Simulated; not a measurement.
# Pd3LuB, a composed functional: a self-consistent calculation at fixed positions

Program: an electronic-structure code (development build), plane waves with its own PAW datasets. The cell is a slab in vacuum. It was generated, and needn't be a real material.

## Input

Lengths are in Å, energies in eV and positions fractional. Keys for the starting density, mixing and convergence are left out.

```yaml
crystal:
  lattice:
    - [4.084902, 0.0, 0.0]
    - [-0.036252, -5.808286, 0.0]
    - [0.0, 0.0, 10.39752]
  atoms:
    - { symbol: Pd, position: [0.501527, 0.371991, 0.068509], spin: 1.0 }
    - { symbol: Pd, position: [0.481459, 0.872467, 0.06376], spin: 1.0 }
    - { symbol: Pd, position: [0.002496, 0.116037, 0.215712], spin: 1.0 }
    - { symbol: Lu, position: [0.027441, 0.612879, 0.206826] }
    - { symbol: B, position: [0.507395, 0.128562, 0.204756] }
kpoints:
  mp_grid: { grid: [5, 3, 1], shift: [0.0, 0.0, 0.0] }
magnetization:
  spin_polarized: true
scf:
  occupations: { method: fermi_dirac }
hamiltonian:
  pseudopotentials: { kind: paw }
  xc:
    exchange: { pbe: { weight: 1.0, kappa: 1.263, mu: 0.1179 } }
    correlation: pbesol
basis:
  ecutwfc: 420
```

## Result

- Free energy: -35468.7731 eV per cell, -7093.7546 eV per atom (its zero depends on the PAW datasets)
- Energy extrapolated to zero smearing: -35468.7357 eV per cell
- Valence electrons: 82
- k-points at the start of the run: 8
- Spin: collinear, with every site's spin moment under 0.01 μB

Electrons near each atom are the smooth valence density's integral over a sphere (radii in Å: Pd 1.40, Lu 1.40, B 1.15). The spheres may overlap, only waves up to 11 Å⁻¹ are summed, and the values aren't ionic charges.

| Atom | Electrons |
|---|---|
| Pd 1 | 17.33 |
| Pd 2 | 17.25 |
| Pd 3 | 17.51 |
| Lu 4 | 22.78 |
| B 5 | 3.03 |

Long-wave Fourier components of the smooth valence density, as its integral over the cell times exp(-iG·r), in electrons:

| h k l | d, Å | Re | Im |
|---|---|---|---|
| 0 0 1 | 10.398 | 42.6 | -56.6 |
| 0 1 0 | 5.808 | -3.00 | 1.83 |
| 0 0 2 | 5.199 | -13.5 | -41.7 |
| 0 1 1 | 5.071 | -0.03 | 4.42 |
| 0 1 -1 | 5.071 | -2.87 | -1.75 |
| 1 0 0 | 4.085 | 3.68 | -5.02 |
| 0 1 2 | 3.874 | 4.49 | 2.27 |
| 0 1 -2 | 3.874 | 0.89 | -4.21 |
| 1 0 1 | 3.802 | -20.9 | -21.0 |
| 1 0 -1 | 3.802 | -13.2 | 16.5 |
| 0 0 3 | 3.466 | -14.6 | -0.56 |
| 1 -1 0 | 3.351 | -8.25 | -3.23 |
| 1 1 0 | 3.332 | -2.08 | 5.54 |
| 1 0 2 | 3.212 | -43.7 | 6.53 |

This state isn't known to be the ground state.
